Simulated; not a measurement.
# Ta2O5, a composed functional: a self-consistent calculation at fixed positions

Program: an electronic-structure code (development build), plane waves with its own PAW datasets. The cell is strained, with displaced atoms. It was generated, and needn't be a real material.

## Input

Lengths are in Å, energies in eV and positions fractional. Keys for the starting density, mixing and convergence are left out.

```yaml
crystal:
  lattice:
    - [2.59139045, 2.32334495, -0.02395919]
    - [2.58374619, -2.31484486, -0.01327527]
    - [1.85032787, 0.01561662, -5.37711542]
  atoms:
    - { symbol: Ta, position: [0.22964571, 0.23224352, 0.72414776] }
    - { symbol: Ta, position: [0.78933993, 0.78561436, 0.26013262] }
    - { symbol: O, position: [0.3464476, 0.03617928, 0.05729343] }
    - { symbol: O, position: [0.95966715, 0.6585777, 0.91495663] }
    - { symbol: O, position: [0.76716023, 0.39750595, 0.66981674] }
    - { symbol: O, position: [0.56304519, 0.20678116, 0.33084583] }
    - { symbol: O, position: [0.19688257, 0.80299964, 0.50425161] }
kpoints:
  mp_grid: { grid: [5, 5, 4], shift: [0.0, 0.5, 0.0] }
magnetization:
  spin_polarized: false
scf:
  occupations: { method: fermi_dirac, width: 0.0194 }
  lower_state_search: "off"
hamiltonian:
  pseudopotentials: { kind: paw }
  xc:
    exchange: { pbe: { weight: 1.0, kappa: 1.29, mu: 0.2409 } }
    correlation: pbesol
basis:
  ecutwfc: 420
```

## Result

- Free energy: -22834.2039 eV per cell, -3262.0291 eV per atom (its zero depends on the PAW datasets)
- Energy extrapolated to zero smearing: -22834.2039 eV per cell
- Valence electrons: 56
- k-points at the start of the run: 51
- Spin: not polarised

Electrons near each atom are the smooth valence density's integral over a sphere (radii in Å: Ta 1.40, O 0.95). The spheres may overlap, only waves up to 11 Å⁻¹ are summed, and the values aren't ionic charges.

| Atom | Electrons |
|---|---|
| Ta 1 | 12.41 |
| Ta 2 | 12.20 |
| O 3 | 5.85 |
| O 4 | 5.84 |
| O 5 | 6.08 |
| O 6 | 6.08 |
| O 7 | 5.89 |

Long-wave Fourier components of the smooth valence density, as its integral over the cell times exp(-iG·r), in electrons:

| h k l | d, Å | Re | Im |
|---|---|---|---|
| 0 0 1 | 5.364 | -3.10 | 0.96 |
| 1 0 0 | 3.365 | 2.28 | -0.83 |
| 0 1 0 | 3.360 | 3.48 | -0.12 |
| 1 0 1 | 3.205 | 10.6 | 6.05 |
| 0 1 1 | 3.189 | 11.0 | -5.79 |
| 0 0 2 | 2.682 | -5.97 | -0.41 |
| 0 1 -1 | 2.596 | -5.84 | 8.89 |
| 1 0 -1 | 2.592 | -5.49 | -6.60 |
| 1 1 1 | 2.566 | -1.78 | 0.21 |
| 1 1 0 | 2.441 | -8.50 | 1.62 |
| 1 0 2 | 2.385 | -2.06 | -7.35 |
| 0 1 2 | 2.373 | -1.71 | 6.76 |
| 1 -1 0 | 2.319 | -1.03 | -14.9 |
| 1 1 2 | 2.206 | -2.96 | -2.85 |

This state isn't known to be the ground state.
